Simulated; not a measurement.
# S4Sb4I4, PBEsol: a self-consistent calculation at fixed positions

Program: an electronic-structure code (development build), plane waves with its own PAW datasets. The cell is a slab in vacuum. It was generated, and needn't be a real material.

## Input

Lengths are in Å, energies in eV and positions fractional. Keys for the starting density, mixing and convergence are left out.

```yaml
crystal:
  lattice:
    - [9.809824, 0.0, 0.0]
    - [-0.489919, 10.413374, 0.0]
    - [0.0, 0.0, 21.05626616]
  atoms:
    - { symbol: S, position: [0.825182, 0.055186, 0.42802022] }
    - { symbol: S, position: [0.996169, 0.977156, 0.57197979] }
    - { symbol: S, position: [0.233951, 0.473354, 0.5172892] }
    - { symbol: S, position: [0.591185, 0.562029, 0.48469687] }
    - { symbol: Sb, position: [0.053464, 0.136727, 0.47616424] }
    - { symbol: Sb, position: [0.766894, 0.893329, 0.52159574] }
    - { symbol: Sb, position: [0.463194, 0.404565, 0.56597717] }
    - { symbol: Sb, position: [0.35515, 0.627401, 0.43677618] }
    - { symbol: I, position: [0.377126, 0.850229, 0.54309181] }
    - { symbol: I, position: [0.453086, 0.177528, 0.45446944] }
    - { symbol: I, position: [0.964449, 0.681163, 0.45873035] }
    - { symbol: I, position: [0.859742, 0.345302, 0.54537506] }
kpoints:
  mp_grid: { grid: [2, 2, 1], shift: [0.0, 0.0, 0.0] }
magnetization:
  spin_polarized: false
scf:
  occupations: { method: fermi_dirac }
hamiltonian:
  pseudopotentials: { kind: paw }
  xc: pbesol
basis:
  ecutwfc: 420
efield:
  axis: 3
  dipole_correction: true
```

## Result

- Free energy: -58898.4599 eV per cell, -4908.2050 eV per atom (its zero depends on the PAW datasets)
- Energy extrapolated to zero smearing: -58898.4261 eV per cell
- Valence electrons: 152
- k-points at the start of the run: 4
- Spin: not polarised

Electrons near each atom are the smooth valence density's integral over a sphere (radii in Å: S 1.32, Sb 1.40, I 1.40). The spheres may overlap, only waves up to 11 Å⁻¹ are summed, and the values aren't ionic charges.

| Atom | Electrons |
|---|---|
| S 1 | 5.11 |
| S 2 | 5.09 |
| S 3 | 5.10 |
| S 4 | 5.06 |
| Sb 5 | 12.78 |
| Sb 6 | 12.77 |
| Sb 7 | 12.78 |
| Sb 8 | 12.79 |
| I 9 | 14.99 |
| I 10 | 14.98 |
| I 11 | 14.99 |
| I 12 | 14.99 |

Long-wave Fourier components of the smooth valence density, as its integral over the cell times exp(-iG·r), in electrons:

| h k l | d, Å | Re | Im |
|---|---|---|---|
| 0 0 1 | 21.056 | -143 | 0.27 |
| 0 0 2 | 10.528 | 120 | -0.39 |
| 0 1 0 | 10.413 | -0.32 | 0.19 |
| 1 0 0 | 9.799 | -4.26 | -2.12 |
| 0 1 1 | 9.334 | 3.17 | -1.40 |
| 0 1 -1 | 9.334 | -3.39 | 0.62 |
| 1 0 1 | 8.884 | 0.09 | -0.22 |
| 1 0 -1 | 8.884 | 6.62 | 3.48 |
| 0 1 2 | 7.404 | -4.20 | 2.60 |
| 0 1 -2 | 7.404 | 6.90 | -0.82 |
| 1 -1 0 | 7.310 | 6.23 | 6.78 |
| 1 0 2 | 7.173 | 5.42 | 3.32 |
| 1 0 -2 | 7.173 | -7.07 | -3.79 |
| 0 0 3 | 7.019 | -86.8 | 0.26 |

This state isn't known to be the ground state.
